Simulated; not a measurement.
# W2Fe2O8, PBE +U: a self-consistent calculation at fixed positions

Program: an electronic-structure code (development build), plane waves with its own PAW datasets. The cell matches entry 9000224 of the Crystallography Open Database, at 1.013 times its volume per atom.

## Input

Lengths are in Å, energies in eV and positions fractional. Keys for the starting density, mixing and convergence are left out.

```yaml
crystal:
  lattice:
    - [4.77062874, 0.0, 0.0]
    - [0.0, 5.74484135, 0.0]
    - [-0.01481406, 0.0, 4.99156409]
  atoms:
    - { symbol: W, position: [0.0, 0.1808, 0.25], spin: 1.0 }
    - { symbol: W, position: [0.0, 0.8192, 0.75], spin: -1.0 }
    - { symbol: Fe, position: [0.5, 0.3215, 0.75], spin: 4.0 }
    - { symbol: Fe, position: [0.5, 0.6785, 0.25], spin: -4.0 }
    - { symbol: O, position: [0.2158, 0.1068, 0.5833], spin: 0.0 }
    - { symbol: O, position: [0.7842, 0.1068, 0.9167], spin: 0.0 }
    - { symbol: O, position: [0.7842, 0.8932, 0.4167], spin: 0.0 }
    - { symbol: O, position: [0.2158, 0.8932, 0.0833], spin: 0.0 }
    - { symbol: O, position: [0.2623, 0.385, 0.0912], spin: 0.0 }
    - { symbol: O, position: [0.7377, 0.385, 0.4088], spin: 0.0 }
    - { symbol: O, position: [0.7377, 0.615, 0.9088], spin: 0.0 }
    - { symbol: O, position: [0.2623, 0.615, 0.5912], spin: 0.0 }
kpoints:
  mp_grid: { grid: [4, 3, 4], shift: [0.5, 0.5, 0.5] }
magnetization:
  spin_polarized: true
scf:
  occupations: { method: fermi_dirac, width: 0.0996 }
hamiltonian:
  pseudopotentials: { kind: paw }
  xc: pbe
  hubbard:
    projectors: all-electron-ortho-atomic
    sites:
      - { species: Fe, l: d, u: 7.23, j: 0.48 }
      - { species: W, l: d, u: 2.5, j: 0.96 }
basis:
  ecutwfc: 420
```

## Result

- Free energy: -34264.3871 eV per cell, -2855.3656 eV per atom (its zero depends on the PAW datasets)
- Energy extrapolated to zero smearing: -34264.3871 eV per cell
- Valence electrons: 108
- k-points at the start of the run: 24 (the crystal's symmetry wasn't imposed)
- Spin: collinear
- Total spin moment of the cell: about 0.0 μB

Electrons near each atom are the smooth valence density's integral over a sphere (radii in Å: W 1.40, Fe 1.40, O 0.95). The spheres may overlap, only waves up to 11 Å⁻¹ are summed, and the values aren't ionic charges. The spin moments are the program's own, from other spheres that don't overlap.

| Atom | Electrons | Spin moment, μB |
|---|---|---|
| W 1 | 12.90 | 0.01 |
| W 2 | 12.90 | -0.01 |
| Fe 3 | 15.50 | 3.39 |
| Fe 4 | 15.50 | -3.39 |
| O 5 | 5.75 | 0.00 |
| O 6 | 5.76 | 0.01 |
| O 7 | 5.76 | -0.01 |
| O 8 | 5.75 | 0.00 |
| O 9 | 5.72 | 0.00 |
| O 10 | 5.72 | 0.01 |
| O 11 | 5.72 | -0.01 |
| O 12 | 5.72 | 0.00 |

Long-wave Fourier components of the smooth valence density, as the integral over the cell of the density times exp(-iG·r), in electrons:

| h k l | d, Å | Re | Im |
|---|---|---|---|
| 0 1 0 | 5.745 | -2.19 | 0.00 |
| 1 0 0 | 4.771 | -3.78 | -0.01 |
| 0 1 1 | 3.768 | 5.76 | 0.00 |
| 0 1 -1 | 3.768 | -5.76 | 0.00 |
| 1 1 0 | 3.670 | 22.4 | -0.07 |
| 1 -1 0 | 3.670 | 22.4 | -0.07 |
| 1 1 -1 | 2.960 | 30.6 | 0.04 |
| 1 -1 -1 | 2.960 | -30.6 | -0.04 |
| 1 1 1 | 2.954 | -31.5 | -0.04 |
| 1 -1 1 | 2.954 | 31.5 | 0.04 |
| 0 2 0 | 2.872 | -16.4 | 0.00 |
| 0 0 2 | 2.496 | -17.2 | 0.02 |
| 0 2 1 | 2.490 | -8.49 | 0.00 |
| 0 2 -1 | 2.490 | 8.49 | 0.00 |

This state isn't known to be the ground state.
